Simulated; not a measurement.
# Mg2Ge2O6, PBE: a self-consistent calculation at fixed positions

Program: an electronic-structure code (development build), plane waves with its own PAW datasets. The cell is strained, with displaced atoms. It was generated, and needn't be a real material.

## Input

Lengths are in Å, energies in eV and positions fractional. Keys for the starting density, mixing and convergence are left out.

```yaml
crystal:
  lattice:
    - [2.514653, 4.274227, 0.002363]
    - [-2.469901, 4.24839, -0.010541]
    - [-2.472846, 1.403133, 4.584664]
  atoms:
    - { symbol: Mg, position: [0.354653, 0.275217, 0.070534] }
    - { symbol: Mg, position: [0.638064, 0.713342, 0.928181] }
    - { symbol: Ge, position: [0.154839, 0.694079, 0.459321] }
    - { symbol: Ge, position: [0.847094, 0.305059, 0.53905] }
    - { symbol: O, position: [0.559347, 0.211329, 0.739804] }
    - { symbol: O, position: [0.219189, 0.826161, 0.73322] }
    - { symbol: O, position: [0.949888, 0.483085, 0.735136] }
    - { symbol: O, position: [0.430075, 0.776119, 0.268176] }
    - { symbol: O, position: [0.775103, 0.172652, 0.268809] }
    - { symbol: O, position: [0.049809, 0.509494, 0.265543] }
kpoints:
  mp_grid: { grid: [4, 5, 4], shift: [0.5, 0.5, 0.5] }
magnetization:
  spin_polarized: false
scf:
  occupations: { method: fermi_dirac }
  lower_state_search: "off"
hamiltonian:
  pseudopotentials: { kind: paw }
  xc: pbe
basis:
  ecutwfc: 420
```

## Result

- Free energy: -15848.2370 eV per cell, -1584.8237 eV per atom (its zero depends on the PAW datasets)
- Energy extrapolated to zero smearing: -15848.2370 eV per cell
- Valence electrons: 84
- k-points at the start of the run: 40
- Spin: not polarised

Electrons near each atom are the smooth valence density's integral over a sphere (radii in Å: Mg 1.40, Ge 1.40, O 0.95). The spheres may overlap, only waves up to 11 Å⁻¹ are summed, and the values aren't ionic charges.

| Atom | Electrons |
|---|---|
| Mg 1 | 9.70 |
| Mg 2 | 9.71 |
| Ge 3 | 14.42 |
| Ge 4 | 14.34 |
| O 5 | 5.80 |
| O 6 | 5.81 |
| O 7 | 5.81 |
| O 8 | 5.84 |
| O 9 | 5.80 |
| O 10 | 5.80 |

Long-wave Fourier components of the smooth valence density, as the integral over the cell of the density times exp(-iG·r), in electrons:

| h k l | d, Å | Re | Im |
|---|---|---|---|
| 0 0 1 | 4.592 | -10.3 | 0.00 |
| 1 0 0 | 4.128 | 4.55 | -0.58 |
| 0 1 1 | 4.084 | 4.88 | -0.07 |
| 1 1 0 | 4.073 | 4.84 | -0.49 |
| 1 0 -1 | 3.655 | -13.8 | 0.07 |
| 0 1 0 | 3.646 | -13.4 | -0.27 |
| 1 1 1 | 3.621 | -14.5 | -0.59 |
| 1 0 1 | 2.698 | -23.6 | -0.24 |
| 1 1 -1 | 2.681 | -23.7 | 0.07 |
| 0 1 2 | 2.677 | -22.5 | -0.50 |
| 1 -1 -1 | 2.492 | 18.9 | -0.64 |
| 2 1 0 | 2.479 | 18.6 | 0.24 |
| 1 2 1 | 2.457 | 18.8 | 0.99 |
| 0 1 -1 | 2.323 | 3.66 | -0.32 |

This state isn't known to be the ground state.
